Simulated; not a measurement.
# TiCl6Zr, a composed functional: a self-consistent calculation at fixed positions

Program: an electronic-structure code (development build), plane waves with its own PAW datasets. The cell is a known structure type with other elements put in, at an estimated volume. It was generated, and needn't be a real material.

## Input

Lengths are in Å, energies in eV and positions fractional. Keys for the starting density, mixing and convergence are left out.

```yaml
crystal:
  lattice:
    - [0.0, 5.156603, 5.156603]
    - [5.156603, 0.0, 5.156603]
    - [5.156603, 5.156603, 0.0]
  atoms:
    - { symbol: Ti, position: [0.5, 0.5, 0.5] }
    - { symbol: Cl, position: [0.24318, 0.24318, 0.75682] }
    - { symbol: Cl, position: [0.75682, 0.75682, 0.24318] }
    - { symbol: Cl, position: [0.75682, 0.24318, 0.24318] }
    - { symbol: Cl, position: [0.24318, 0.75682, 0.75682] }
    - { symbol: Cl, position: [0.24318, 0.75682, 0.24318] }
    - { symbol: Cl, position: [0.75682, 0.24318, 0.75682] }
    - { symbol: Zr, position: [0.0, 0.0, 0.0] }
kpoints:
  mp_grid: { grid: [2, 2, 2], shift: [0, 0, 0] }
magnetization:
  spin_polarized: false
scf:
  occupations: { method: fermi_dirac }
hamiltonian:
  pseudopotentials: { kind: paw }
  xc:
    exchange: hjs_pbesol
    correlation: pbesol
    exx: { coeff: 0.336, omega: 0.286 }
basis:
  ecutwfc: 420
```

## Result

The hybrid ran on the mesh above. Its free energy and density were then corrected to a 3×3×3 mesh, by adding the change that a PBEsol run showed between the two meshes.

- Free energy: -13061.3780 eV per cell, -1632.6722 eV per atom (its zero depends on the PAW datasets)
- Valence electrons: 66
- k-points at the start of the run: 3
- Spin: not polarised

Electrons near each atom are the smooth valence density's integral over a sphere (radii in Å: Ti 1.40, Cl 1.28, Zr 1.40). The spheres may overlap, only waves up to 11 Å⁻¹ are summed, and the values aren't ionic charges.

| Atom | Electrons |
|---|---|
| Ti 1 | 10.31 |
| Cl 2 | 6.24 |
| Cl 3 | 6.24 |
| Cl 4 | 6.24 |
| Cl 5 | 6.24 |
| Cl 6 | 6.24 |
| Cl 7 | 6.24 |
| Zr 8 | 9.78 |

Long-wave Fourier components of the smooth valence density, as its integral over the cell times exp(-iG·r), in electrons:

| h k l | d, Å | Re | Im |
|---|---|---|---|
| 0 0 1 | 5.954 | 0.93 | 0.00 |
| 0 1 0 | 5.954 | 0.93 | 0.00 |
| 1 0 0 | 5.954 | 0.93 | 0.00 |
| 1 1 1 | 5.954 | 0.93 | 0.00 |
| 0 1 1 | 5.157 | 29.3 | 0.00 |
| 1 0 1 | 5.157 | 29.3 | 0.00 |
| 1 1 0 | 5.157 | 29.3 | 0.00 |
| 0 1 -1 | 3.646 | 6.22 | 0.00 |
| 1 0 -1 | 3.646 | 6.22 | 0.00 |
| 1 1 2 | 3.646 | 6.22 | 0.00 |
| 1 2 1 | 3.646 | 6.22 | 0.00 |
| 1 -1 0 | 3.646 | 6.22 | 0.00 |
| 2 1 1 | 3.646 | 6.22 | 0.00 |
| 0 1 2 | 3.110 | -1.69 | 0.00 |

This state isn't known to be the ground state.
